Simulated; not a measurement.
# Pb2NiTeO6, r2SCAN: a self-consistent calculation at fixed positions

Program: an electronic-structure code (development build), plane waves with its own PAW datasets. The cell is a known structure type with other elements put in, at an estimated volume. It was generated, and needn't be a real material.

## Input

Lengths are in Å, energies in eV and positions fractional. Keys for the starting density, mixing and convergence are left out.

```yaml
crystal:
  lattice:
    - [-2.81147948, 2.81147948, 3.97483772]
    - [2.81147948, -2.81147948, 3.97483772]
    - [2.81147948, 2.81147948, -3.97483772]
  atoms:
    - { symbol: Pb, position: [0.25, 0.75, 0.5] }
    - { symbol: Pb, position: [0.75, 0.25, 0.5] }
    - { symbol: Ni, position: [0.0, 0.0, 0.0] }
    - { symbol: Te, position: [0.5, 0.5, 0.0] }
    - { symbol: O, position: [0.26145, 0.26145, 0.5229] }
    - { symbol: O, position: [0.26145, 0.73855, 0.0] }
    - { symbol: O, position: [0.73855, 0.73855, 0.4771] }
    - { symbol: O, position: [0.73855, 0.26145, 0.0] }
    - { symbol: O, position: [0.2596, 0.2596, 0.0] }
    - { symbol: O, position: [0.7404, 0.7404, 0.0] }
kpoints:
  mp_grid: { grid: [4, 4, 5], shift: [0.0, 0.0, 0.0] }
magnetization:
  spin_polarized: false
scf:
  occupations: { method: fermi_dirac }
  lower_state_search: "off"
hamiltonian:
  pseudopotentials: { kind: paw }
  xc: r2scan
basis:
  ecutwfc: 500
```

## Result

- Free energy: -40088.1818 eV per cell, -4008.8182 eV per atom (its zero depends on the PAW datasets)
- Energy extrapolated to zero smearing: -40088.1266 eV per cell
- Valence electrons: 98
- k-points at the start of the run: 27
- Spin: not polarised

Electrons near each atom are the smooth valence density's integral over a sphere (radii in Å: Pb 1.40, Ni 1.38, Te 1.40, O 0.95). The spheres may overlap, only waves up to 11 Å⁻¹ are summed, and the values aren't ionic charges.

| Atom | Electrons |
|---|---|
| Pb 1 | 11.75 |
| Pb 2 | 11.75 |
| Ni 3 | 17.51 |
| Te 4 | 15.59 |
| O 5 | 5.78 |
| O 6 | 5.78 |
| O 7 | 5.78 |
| O 8 | 5.78 |
| O 9 | 5.77 |
| O 10 | 5.77 |

Long-wave Fourier components of the smooth valence density, as the integral over the cell of the density times exp(-iG·r), in electrons:

| h k l | d, Å | Re | Im |
|---|---|---|---|
| 0 1 0 | 4.591 | 1.39 | 0.00 |
| 0 1 -1 | 4.591 | 1.39 | 0.00 |
| 1 0 0 | 4.591 | 1.39 | 0.00 |
| 1 0 -1 | 4.591 | 1.39 | 0.00 |
| 0 0 1 | 3.976 | 17.8 | 0.00 |
| 1 -1 0 | 3.976 | 17.8 | 0.00 |
| 1 1 -1 | 3.975 | 17.7 | 0.00 |
| 1 -1 1 | 2.812 | 27.1 | 0.00 |
| 1 -1 -1 | 2.812 | 27.1 | 0.00 |
| 0 2 -1 | 2.811 | 27.1 | 0.00 |
| 1 1 0 | 2.811 | 27.1 | 0.00 |
| 1 1 -2 | 2.811 | 27.1 | 0.00 |
| 2 0 -1 | 2.811 | 27.1 | 0.00 |
| 0 1 1 | 2.398 | 5.15 | 0.00 |

This state isn't known to be the ground state. Spin polarisation was switched off, and a magnetic state may lie much lower.
